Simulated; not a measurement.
# KNbO3, PBE: a self-consistent calculation at fixed positions

Program: an electronic-structure code (development build), plane waves with its own PAW datasets. The cell matches entry 4119149 of the Crystallography Open Database, at 1.048 times its volume per atom.

## Input

Lengths are in Å, energies in eV and positions fractional. Keys for the starting density, mixing and convergence are left out.

```yaml
crystal:
  lattice:
    - [4.113289, 0.0, 0.0]
    - [0.0, 4.054805, 0.0]
    - [-0.007211, 0.0, 4.083823]
  atoms:
    - { symbol: K, position: [0.9, 0.0, 0.8983] }
    - { symbol: Nb, position: [0.416, 0.5, 0.3803] }
    - { symbol: O, position: [0.3733, 0.0, 0.393] }
    - { symbol: O, position: [0.3821, 0.5, 0.896] }
    - { symbol: O, position: [0.8769, 0.5, 0.397] }
kpoints:
  mp_grid: { grid: [5, 5, 5], shift: [0.0, 0.0, 0.5] }
magnetization:
  spin_polarized: false
scf:
  occupations: { method: fermi_dirac, width: 0.1319 }
  lower_state_search: "off"
hamiltonian:
  pseudopotentials: { kind: paw }
  xc: pbe
basis:
  ecutwfc: 420
```

## Result

- Free energy: -7797.5314 eV per cell, -1559.5063 eV per atom (its zero depends on the PAW datasets)
- Energy extrapolated to zero smearing: -7797.5312 eV per cell
- Valence electrons: 40
- k-points at the start of the run: 39
- Spin: not polarised

Electrons near each atom are the smooth valence density's integral over a sphere (radii in Å: K 1.40, Nb 1.40, O 0.95). The spheres may overlap, only waves up to 11 Å⁻¹ are summed, and the values aren't ionic charges.

| Atom | Electrons |
|---|---|
| K 1 | 7.90 |
| Nb 2 | 11.75 |
| O 3 | 5.71 |
| O 4 | 5.70 |
| O 5 | 5.71 |

Long-wave Fourier components of the smooth valence density, as the integral over the cell of the density times exp(-iG·r), in electrons:

| h k l | d, Å | Re | Im |
|---|---|---|---|
| 1 0 0 | 4.113 | -6.09 | -4.19 |
| 0 0 1 | 4.084 | -5.25 | -5.30 |
| 0 1 0 | 4.055 | -7.40 | 0.00 |
| 1 0 -1 | 2.901 | 6.69 | -1.93 |
| 1 0 1 | 2.896 | 2.32 | 6.42 |
| 1 1 0 | 2.888 | 6.45 | 2.76 |
| 1 -1 0 | 2.888 | 6.45 | 2.76 |
| 0 1 1 | 2.877 | 5.06 | 4.45 |
| 0 1 -1 | 2.877 | 5.06 | -4.45 |
| 1 1 -1 | 2.359 | 10.1 | 2.34 |
| 1 -1 -1 | 2.359 | 10.1 | 2.34 |
| 1 1 1 | 2.356 | 1.30 | 9.93 |
| 1 -1 1 | 2.356 | 1.30 | 9.93 |
| 2 0 0 | 2.057 | 3.13 | 15.8 |

This state isn't known to be the ground state.
